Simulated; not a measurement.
# Ge4Rh4Y4, r2SCAN +U: a self-consistent calculation at fixed positions

Program: an electronic-structure code (development build), plane waves with its own PAW datasets. The cell is a known structure type with other elements put in, then strained and with its atoms displaced. It was generated, and needn't be a real material.

## Input

Lengths are in Å, energies in eV and positions fractional. Keys for the starting density, mixing and convergence are left out.

```yaml
crystal:
  lattice:
    - [6.773209, -0.109882, -0.065198]
    - [-0.068222, 4.292245, 0.078428]
    - [-0.070551, 0.13669, 7.834766]
  atoms:
    - { symbol: Ge, position: [0.8336, 0.223409, 0.577694] }
    - { symbol: Ge, position: [0.657389, 0.802844, 0.068836] }
    - { symbol: Ge, position: [0.364017, 0.202256, 0.906504] }
    - { symbol: Ge, position: [0.191746, 0.683722, 0.460813] }
    - { symbol: Rh, position: [0.203314, 0.259029, 0.655388] }
    - { symbol: Rh, position: [0.33342, 0.723747, 0.111741] }
    - { symbol: Rh, position: [0.731717, 0.331242, 0.882379] }
    - { symbol: Rh, position: [0.807654, 0.696735, 0.340325] }
    - { symbol: "Y", position: [0.008909, 0.24727, 0.180763] }
    - { symbol: "Y", position: [0.502199, 0.766255, 0.704171] }
    - { symbol: "Y", position: [0.522386, 0.214127, 0.314637] }
    - { symbol: "Y", position: [0.016821, 0.75567, 0.791091] }
kpoints:
  mp_grid: { grid: [3, 4, 3], shift: [0.5, 0.0, 0.5] }
magnetization:
  spin_polarized: false
scf:
  occupations: { method: fermi_dirac }
  lower_state_search: "off"
hamiltonian:
  pseudopotentials: { kind: paw }
  xc: r2scan
  hubbard:
    projectors: all-electron-ortho-atomic
    sites: [{ species: Rh, l: d, u_eff: 0.91 }]
basis:
  ecutwfc: 500
```

## Result

- Free energy: -58317.8326 eV per cell, -4859.8194 eV per atom (its zero depends on the PAW datasets)
- Energy extrapolated to zero smearing: -58317.7331 eV per cell
- Valence electrons: 168
- k-points at the start of the run: 19
- Spin: not polarised

Electrons near each atom are the smooth valence density's integral over a sphere (radii in Å: Ge 1.40, Rh 1.40, Y 1.40). The spheres may overlap, only waves up to 11 Å⁻¹ are summed, and the values aren't ionic charges.

| Atom | Electrons |
|---|---|
| Ge 1 | 13.14 |
| Ge 2 | 13.48 |
| Ge 3 | 13.42 |
| Ge 4 | 13.15 |
| Rh 5 | 16.75 |
| Rh 6 | 16.49 |
| Rh 7 | 16.54 |
| Rh 8 | 16.44 |
| Y 9 | 8.88 |
| Y 10 | 9.01 |
| Y 11 | 8.90 |
| Y 12 | 9.06 |

Eigenvalues of the Hubbard occupation matrices (for one spin):

- Rh 5 4d: 0.80 0.83 0.85 0.86 0.89
- Rh 6 4d: 0.80 0.83 0.86 0.87 0.90
- Rh 7 4d: 0.79 0.83 0.84 0.88 0.89
- Rh 8 4d: 0.79 0.83 0.86 0.86 0.90

Long-wave Fourier components of the smooth valence density, as its integral over the cell times exp(-iG·r), in electrons:

| h k l | d, Å | Re | Im |
|---|---|---|---|
| 0 0 1 | 7.830 | 4.90 | 5.92 |
| 1 0 0 | 6.770 | -4.00 | 1.76 |
| 1 0 -1 | 5.167 | -31.2 | 0.99 |
| 1 0 1 | 5.077 | -14.9 | 6.86 |
| 0 1 0 | 4.289 | -6.94 | 0.13 |
| 0 0 2 | 3.915 | -0.49 | -2.92 |
| 0 1 1 | 3.818 | 33.6 | 3.89 |
| 0 1 -1 | 3.707 | -24.7 | 0.38 |
| 1 -1 0 | 3.676 | -8.17 | 4.06 |
| 1 1 0 | 3.572 | -4.48 | -6.21 |
| 1 0 -2 | 3.416 | 13.0 | 0.16 |
| 2 0 0 | 3.385 | -31.3 | 8.03 |
| 1 -1 -1 | 3.380 | -2.16 | -3.14 |
| 1 0 2 | 3.363 | -21.3 | -3.89 |

This state isn't known to be the ground state.
